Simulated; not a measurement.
# CoCsCl3, PBE with spin-orbit coupling: a self-consistent calculation at fixed positions

Program: an electronic-structure code (development build), plane waves with its own PAW datasets. The cell is a known structure type with other elements put in, at an estimated volume. It was generated, and needn't be a real material.

## Input

Lengths are in Å, energies in eV and positions fractional. Keys for the starting density, mixing and convergence are left out.

```yaml
crystal:
  lattice:
    - [5.285017, 0.0, 0.0]
    - [0.0, 5.285017, 0.0]
    - [0.0, 0.0, 5.285017]
  atoms:
    - { symbol: Co, position: [0.5, 0.5, 0.5], spin: 3, spin_axis: [0.6137, -0.78375, 0.09545] }
    - { symbol: Cs, position: [0.0, 0.0, 0.0] }
    - { symbol: Cl, position: [0.5, 0.5, 0.0] }
    - { symbol: Cl, position: [0.0, 0.5, 0.5] }
    - { symbol: Cl, position: [0.5, 0.0, 0.5] }
kpoints:
  mp_grid: { grid: [4, 4, 4], shift: [0.5, 0.5, 0.5] }
magnetization:
  noncollinear: true
  spin_orbit: true
scf:
  occupations: { method: fermi_dirac, width: 0.0912 }
hamiltonian:
  pseudopotentials: { kind: paw_fr }
  xc: pbe
basis:
  ecutwfc: 420
```

## Result

- Free energy: -14045.1171 eV per cell, -2809.0234 eV per atom (its zero depends on the PAW datasets)
- Energy extrapolated to zero smearing: -14045.1051 eV per cell
- Valence electrons: 47
- k-points at the start of the run: 32
- Spin: spinor wavefunctions
- Total spin moment of the cell: about (-1.1, -2.2, 1.7) μB

Electrons near each atom are the smooth valence density's integral over a sphere (radii in Å: Co 1.39, Cs 1.40, Cl 1.28). The spheres may overlap, only waves up to 11 Å⁻¹ are summed, and the values aren't ionic charges. The spin moments are the program's own, under a smooth weight round each atom that overlaps its neighbours', so an atom can show some of a neighbour's spin and they needn't add up to the total.

| Atom | Electrons | Spin moment (x, y, z), μB |
|---|---|---|
| Co 1 | 15.65 | -0.91, -1.86, 1.39 |
| Cs 2 | 6.64 | 0.00, 0.00, 0.00 |
| Cl 3 | 6.17 | -0.03, -0.07, 0.05 |
| Cl 4 | 6.17 | -0.03, -0.07, 0.05 |
| Cl 5 | 6.17 | -0.03, -0.07, 0.05 |

Long-wave Fourier components of the smooth valence density, as the integral over the cell of the density times exp(-iG·r), in electrons:

| h k l | d, Å | Re | Im |
|---|---|---|---|
| 0 0 1 | 5.285 | -14.6 | 0.00 |
| 0 1 0 | 5.285 | -14.6 | 0.00 |
| 1 0 0 | 5.285 | -14.6 | 0.00 |
| 0 1 1 | 3.737 | 13.2 | 0.00 |
| 0 1 -1 | 3.737 | 13.3 | 0.00 |
| 1 0 1 | 3.737 | 13.2 | 0.00 |
| 1 0 -1 | 3.737 | 13.3 | 0.00 |
| 1 1 0 | 3.737 | 13.3 | 0.00 |
| 1 -1 0 | 3.737 | 13.2 | 0.00 |
| 1 1 1 | 3.051 | 1.42 | 0.00 |
| 1 1 -1 | 3.051 | 1.42 | 0.00 |
| 1 -1 1 | 3.051 | 1.42 | 0.00 |
| 1 -1 -1 | 3.051 | 1.42 | 0.00 |
| 0 0 2 | 2.643 | 22.3 | 0.00 |

This state isn't known to be the ground state.
